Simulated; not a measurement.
# YKS2, PBE: a self-consistent calculation at fixed positions

Program: an electronic-structure code (development build), plane waves with its own PAW datasets. The cell is a slab in vacuum. It was generated, and needn't be a real material.

## Input

Lengths are in Å, energies in eV and positions fractional. Keys for the starting density, mixing and convergence are left out.

```yaml
crystal:
  lattice:
    - [4.173853, 0.0, 0.0]
    - [-2.028809, -3.599661, 0.0]
    - [0.0, 0.0, 15.316342]
  atoms:
    - { symbol: "Y", position: [0.612206, 0.36527, 0.162963] }
    - { symbol: K, position: [0.269908, 0.640177, 0.403407] }
    - { symbol: S, position: [0.927899, 0.986491, 0.258631] }
    - { symbol: S, position: [0.264677, 0.692257, 0.072105] }
kpoints:
  mp_grid: { grid: [5, 5, 1], shift: [0.0, 0.5, 0.0] }
magnetization:
  spin_polarized: false
scf:
  occupations: { method: fermi_dirac }
  lower_state_search: "off"
hamiltonian:
  pseudopotentials: { kind: paw }
  xc: pbe
basis:
  ecutwfc: 420
```

## Result

- Free energy: -7196.4487 eV per cell, -1799.1122 eV per atom (its zero depends on the PAW datasets)
- Energy extrapolated to zero smearing: -7196.4238 eV per cell
- Valence electrons: 32
- k-points at the start of the run: 13
- Spin: not polarised

Electrons near each atom are the smooth valence density's integral over a sphere (radii in Å: Y 1.40, K 1.40, S 1.32). The spheres may overlap, only waves up to 11 Å⁻¹ are summed, and the values aren't ionic charges.

| Atom | Electrons |
|---|---|
| Y 1 | 8.78 |
| K 2 | 7.82 |
| S 3 | 5.34 |
| S 4 | 5.27 |

Long-wave Fourier components of the smooth valence density, as its integral over the cell times exp(-iG·r), in electrons:

| h k l | d, Å | Re | Im |
|---|---|---|---|
| 0 0 1 | 15.316 | 3.50 | -22.4 |
| 0 0 2 | 7.658 | -3.72 | -4.51 |
| 0 0 3 | 5.105 | -4.33 | -7.21 |
| 0 0 4 | 3.829 | -5.76 | 4.89 |
| 1 0 0 | 3.636 | -2.60 | -3.70 |
| 0 1 0 | 3.600 | -5.54 | 3.42 |
| 1 -1 0 | 3.586 | -3.69 | 0.83 |
| 1 0 1 | 3.538 | -2.17 | 5.06 |
| 1 0 -1 | 3.538 | -2.45 | 2.18 |
| 0 1 1 | 3.504 | -0.05 | -0.52 |
| 0 1 -1 | 3.504 | -0.72 | -5.85 |
| 1 -1 1 | 3.491 | -0.56 | -5.00 |
| 1 -1 -1 | 3.491 | 1.32 | -5.63 |
| 1 0 2 | 3.285 | 4.60 | -3.01 |

This state isn't known to be the ground state.
